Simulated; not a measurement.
# CrAl3, PBE: a self-consistent calculation at fixed positions

Program: an electronic-structure code (development build), plane waves with its own PAW datasets. The cell is a known structure type with other elements put in, at an estimated volume. It was generated, and needn't be a real material.

## Input

Lengths are in Å, energies in eV and positions fractional. Keys for the starting density, mixing and convergence are left out.

```yaml
crystal:
  lattice:
    - [0.0, 3.705344, 0.0]
    - [3.705344, 0.0, 0.0]
    - [1.852672, 1.852672, -4.119074]
  atoms:
    - { symbol: Cr, position: [0.5, 0.5, 0.0] }
    - { symbol: Al, position: [0.0, 0.0, 0.0] }
    - { symbol: Al, position: [0.75, 0.25, 0.5] }
    - { symbol: Al, position: [0.25, 0.75, 0.5] }
kpoints:
  mp_grid: { grid: [5, 5, 5], shift: [0.0, 0.0, 0.0] }
magnetization:
  spin_polarized: false
scf:
  occupations: { method: fermi_dirac, width: 0.0129 }
  lower_state_search: "off"
hamiltonian:
  pseudopotentials: { kind: paw }
  xc: pbe
basis:
  ecutwfc: 420
```

## Result

- Free energy: -4990.5668 eV per cell, -1247.6417 eV per atom (its zero depends on the PAW datasets)
- Energy extrapolated to zero smearing: -4990.5646 eV per cell
- Valence electrons: 23
- k-points at the start of the run: 18
- Spin: not polarised

Electrons near each atom are the smooth valence density's integral over a sphere (radii in Å: Cr 1.40, Al 1.40). The spheres may overlap, only waves up to 11 Å⁻¹ are summed, and the values aren't ionic charges.

| Atom | Electrons |
|---|---|
| Cr 1 | 13.51 |
| Al 2 | 2.41 |
| Al 3 | 2.43 |
| Al 4 | 2.43 |

Long-wave Fourier components of the smooth valence density, as its integral over the cell times exp(-iG·r), in electrons:

| h k l | d, Å | Re | Im |
|---|---|---|---|
| 0 0 1 | 4.119 | 9.90 | 0.00 |
| 0 1 0 | 3.379 | -9.37 | 0.00 |
| 0 1 1 | 3.379 | -9.37 | 0.00 |
| 1 0 0 | 3.379 | -9.37 | 0.00 |
| 1 0 1 | 3.379 | -9.37 | 0.00 |
| 1 1 1 | 2.620 | 8.24 | 0.00 |
| 1 -1 0 | 2.620 | 8.24 | 0.00 |
| 1 1 0 | 2.211 | 7.14 | 0.00 |
| 1 1 2 | 2.211 | 7.14 | 0.00 |
| 1 -1 1 | 2.211 | 7.14 | 0.00 |
| 1 -1 -1 | 2.211 | 7.14 | 0.00 |
| 0 1 2 | 2.206 | -7.22 | 0.00 |
| 0 1 -1 | 2.206 | -7.22 | 0.00 |
| 1 0 2 | 2.206 | -7.22 | 0.00 |

This state isn't known to be the ground state.
